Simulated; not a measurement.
# CAuCa3, a composed functional: a self-consistent calculation at fixed positions

Program: an electronic-structure code (development build), plane waves with its own PAW datasets. The cell is a known structure type with other elements put in, then strained and with its atoms displaced. It was generated, and needn't be a real material.

## Input

Lengths are in Å, energies in eV and positions fractional. Keys for the starting density, mixing and convergence are left out.

```yaml
crystal:
  lattice:
    - [4.728915, 0.170037, 0.02655]
    - [0.170037, 4.8766, 0.137091]
    - [0.02655, 0.137091, 4.962089]
  atoms:
    - { symbol: C, position: [0.484477, 0.504482, 0.493086] }
    - { symbol: Au, position: [0.055185, 0.933743, 0.985786] }
    - { symbol: Ca, position: [0.950571, 0.539118, 0.481973] }
    - { symbol: Ca, position: [0.415726, 0.058532, 0.534962] }
    - { symbol: Ca, position: [0.513908, 0.473324, 0.078005] }
kpoints:
  mp_grid: { grid: [3, 2, 2], shift: [0, 0, 0] }
magnetization:
  spin_polarized: false
scf:
  occupations: { method: gaussian, width: 0.0313 }
hamiltonian:
  pseudopotentials: { kind: paw }
  xc:
    exchange: pbe
    correlation: pbe
    exx: { coeff: 0.439, omega: 0.321 }
basis:
  ecutwfc: 420
```

## Result

The hybrid ran on the mesh above. Its free energy and density were then corrected to a 4×4×4 mesh, by adding the change that a PBE run showed between the two meshes.

- Free energy: -18858.1164 eV per cell, -3771.6233 eV per atom (its zero depends on the PAW datasets)
- Valence electrons: 53
- k-points at the start of the run: 8
- Spin: not polarised

Electrons near each atom are the smooth valence density's integral over a sphere (radii in Å: C 1.06, Au 1.40, Ca 1.40). The spheres may overlap, only waves up to 11 Å⁻¹ are summed, and the values aren't ionic charges.

| Atom | Electrons |
|---|---|
| C 1 | 3.76 |
| Au 2 | 17.86 |
| Ca 3 | 8.65 |
| Ca 4 | 8.63 |
| Ca 5 | 8.73 |

Long-wave Fourier components of the smooth valence density, as its integral over the cell times exp(-iG·r), in electrons:

| h k l | d, Å | Re | Im |
|---|---|---|---|
| 0 0 1 | 4.956 | 3.78 | -1.54 |
| 0 1 0 | 4.862 | 2.87 | 4.34 |
| 1 0 0 | 4.720 | 4.13 | -6.53 |
| 0 1 1 | 3.571 | 9.87 | 11.3 |
| 1 1 0 | 3.512 | 10.1 | 0.23 |
| 1 0 1 | 3.432 | 10.7 | -0.19 |
| 1 0 -1 | 3.404 | 7.63 | -4.83 |
| 0 1 -1 | 3.379 | 10.1 | -1.03 |
| 1 -1 0 | 3.273 | 8.94 | -17.8 |
| 1 1 1 | 2.930 | 24.9 | -0.02 |
| 1 1 -1 | 2.806 | 23.4 | 4.28 |
| 1 -1 -1 | 2.772 | 17.1 | -0.16 |
| 1 -1 1 | 2.693 | 18.0 | -4.07 |
| 0 0 2 | 2.478 | 22.8 | -2.72 |

This state isn't known to be the ground state.
